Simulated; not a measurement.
# CsClO4Rh, PBE: a self-consistent calculation at fixed positions

Program: an electronic-structure code (development build), plane waves with its own PAW datasets. The cell is a crystal's, with a point defect. It was generated, and needn't be a real material.

## Input

Lengths are in Å, energies in eV and positions fractional. Keys for the starting density, mixing and convergence are left out.

```yaml
crystal:
  lattice:
    - [-0.147334, 4.26383, 4.194962]
    - [4.077901, -0.084008, 4.131636]
    - [3.936581, 4.059185, 0.057312]
  atoms:
    - { symbol: Cs, position: [0.517176, 0.504946, 0.494938] }
    - { symbol: Cl, position: [0.037018, 0.980595, 0.00545] }
    - { symbol: O, position: [0.163449, 0.098062, 0.118843] }
    - { symbol: O, position: [0.611931, 0.174396, 0.125982] }
    - { symbol: O, position: [0.204182, 0.085023, 0.590769] }
    - { symbol: O, position: [0.111794, 0.664581, 0.100753] }
    - { symbol: Rh, position: [0.820103, 0.761942, 0.858556] }
kpoints:
  mp_grid: { grid: [4, 4, 4], shift: [0.5, 0.0, 0.5] }
magnetization:
  spin_polarized: false
scf:
  occupations: { method: cold, width: 0.2294 }
  lower_state_search: "off"
hamiltonian:
  pseudopotentials: { kind: paw }
  xc: pbe
basis:
  ecutwfc: 420
```

## Result

- Free energy: -15407.5463 eV per cell, -2201.0780 eV per atom (its zero depends on the PAW datasets)
- Energy extrapolated to zero smearing: -15407.5548 eV per cell
- Valence electrons: 57
- k-points at the start of the run: 32
- Spin: not polarised

Electrons near each atom are the smooth valence density's integral over a sphere (radii in Å: Cs 1.40, Cl 1.28, O 0.95, Rh 1.40). The spheres may overlap, only waves up to 11 Å⁻¹ are summed, and the values aren't ionic charges.

| Atom | Electrons |
|---|---|
| Cs 1 | 6.69 |
| Cl 2 | 7.25 |
| O 3 | 5.51 |
| O 4 | 5.29 |
| O 5 | 5.35 |
| O 6 | 5.71 |
| Rh 7 | 15.70 |

Long-wave Fourier components of the smooth valence density, as its integral over the cell times exp(-iG·r), in electrons:

| h k l | d, Å | Re | Im |
|---|---|---|---|
| 1 0 0 | 4.936 | 9.42 | 2.40 |
| 0 1 0 | 4.839 | 9.14 | 8.51 |
| 1 1 1 | 4.708 | -5.20 | 1.51 |
| 0 0 1 | 4.623 | 15.4 | 2.61 |
| 1 0 1 | 4.194 | 4.79 | 10.6 |
| 1 1 0 | 4.133 | -1.75 | 5.21 |
| 0 1 1 | 4.074 | -2.64 | 9.09 |
| 1 -1 0 | 3.030 | 15.1 | -13.0 |
| 2 1 1 | 2.987 | 4.51 | -12.5 |
| 0 1 -1 | 2.902 | 14.3 | 7.01 |
| 1 2 1 | 2.901 | 8.10 | -11.3 |
| 1 0 -1 | 2.901 | 16.4 | 2.59 |
| 1 1 2 | 2.826 | 1.98 | -11.7 |
| 2 0 1 | 2.591 | -13.3 | -8.78 |

This state isn't known to be the ground state.
